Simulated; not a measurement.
# Cl4Se4V2, BLYP +U: a self-consistent calculation at fixed positions

Program: an electronic-structure code (development build), plane waves with its own PAW datasets. The cell is a known structure type with other elements put in, then strained and with its atoms displaced. It was generated, and needn't be a real material.

## Input

Lengths are in Å, energies in eV and positions fractional. Keys for the starting density, mixing and convergence are left out.

```yaml
crystal:
  lattice:
    - [6.192181, -0.001022, -0.00739]
    - [-3.092798, 5.540461, 0.009157]
    - [-2.585649, 1.738638, 6.360645]
  atoms:
    - { symbol: Cl, position: [0.577738, 0.372527, 0.214449] }
    - { symbol: Cl, position: [0.429002, 0.635087, 0.788524] }
    - { symbol: Se, position: [0.931305, 0.107484, 0.668017] }
    - { symbol: Se, position: [0.087387, 0.891786, 0.325716] }
    - { symbol: Cl, position: [0.15647, 0.497484, 0.226201] }
    - { symbol: Cl, position: [0.852456, 0.507639, 0.803424] }
    - { symbol: Se, position: [0.279053, 0.058082, 0.876476] }
    - { symbol: Se, position: [0.759571, 0.969043, 0.150141] }
    - { symbol: V, position: [0.152975, 0.266395, 0.020396] }
    - { symbol: V, position: [0.88392, 0.735775, 0.99965] }
kpoints:
  mp_grid: { grid: [4, 4, 3], shift: [0.5, 0.5, 0.0] }
magnetization:
  spin_polarized: true
scf:
  occupations: { method: fermi_dirac, width: 0.0424 }
hamiltonian:
  pseudopotentials: { kind: paw }
  xc: blyp
  hubbard:
    projectors: all-electron-ortho-atomic
    sites: [{ species: V, l: d, u_eff: 2.96 }]
    double_counting: amf
basis:
  ecutwfc: 420
```

## Result

- Free energy: -32103.9075 eV per cell, -3210.3907 eV per atom (its zero depends on the PAW datasets)
- Energy extrapolated to zero smearing: -32103.9075 eV per cell
- Valence electrons: 118
- k-points at the start of the run: 24
- Spin: collinear
- Total spin moment of the cell: about 0.0 μB

Electrons near each atom are the smooth valence density's integral over a sphere (radii in Å: Cl 1.28, Se 1.40, V 1.40). The spheres may overlap, only waves up to 11 Å⁻¹ are summed, and the values aren't ionic charges. The spin moments are the program's own, from other spheres that don't overlap.

| Atom | Electrons | Spin moment, μB |
|---|---|---|
| Cl 1 | 6.30 | 0.00 |
| Cl 2 | 6.26 | 0.01 |
| Se 3 | 15.09 | -0.01 |
| Se 4 | 15.27 | 0.00 |
| Cl 5 | 6.28 | 0.01 |
| Cl 6 | 6.30 | -0.02 |
| Se 7 | 15.21 | 0.00 |
| Se 8 | 15.27 | 0.00 |
| V 9 | 12.35 | 0.65 |
| V 10 | 12.35 | -0.62 |

Long-wave Fourier components of the smooth valence density, as its integral over the cell times exp(-iG·r), in electrons:

| h k l | d, Å | Re | Im |
|---|---|---|---|
| 0 0 1 | 6.356 | 33.6 | -3.53 |
| 0 1 0 | 5.342 | 27.0 | -1.81 |
| 1 0 0 | 5.277 | 33.5 | -2.89 |
| 1 -1 -1 | 5.085 | 14.9 | -3.48 |
| 1 -1 0 | 4.853 | 27.9 | -2.34 |
| 0 1 1 | 4.756 | 11.5 | -2.80 |
| 1 0 -1 | 4.578 | -3.41 | 0.74 |
| 1 0 1 | 3.686 | 4.65 | -4.21 |
| 0 1 -1 | 3.642 | -9.39 | 0.15 |
| 1 -1 -2 | 3.442 | -33.2 | -0.39 |
| 1 -1 1 | 3.232 | 8.36 | -4.18 |
| 0 0 2 | 3.178 | -12.1 | -0.73 |
| 1 1 0 | 3.171 | 3.65 | 1.86 |
| 1 -2 -1 | 3.167 | 1.68 | -1.70 |

This state isn't known to be the ground state.
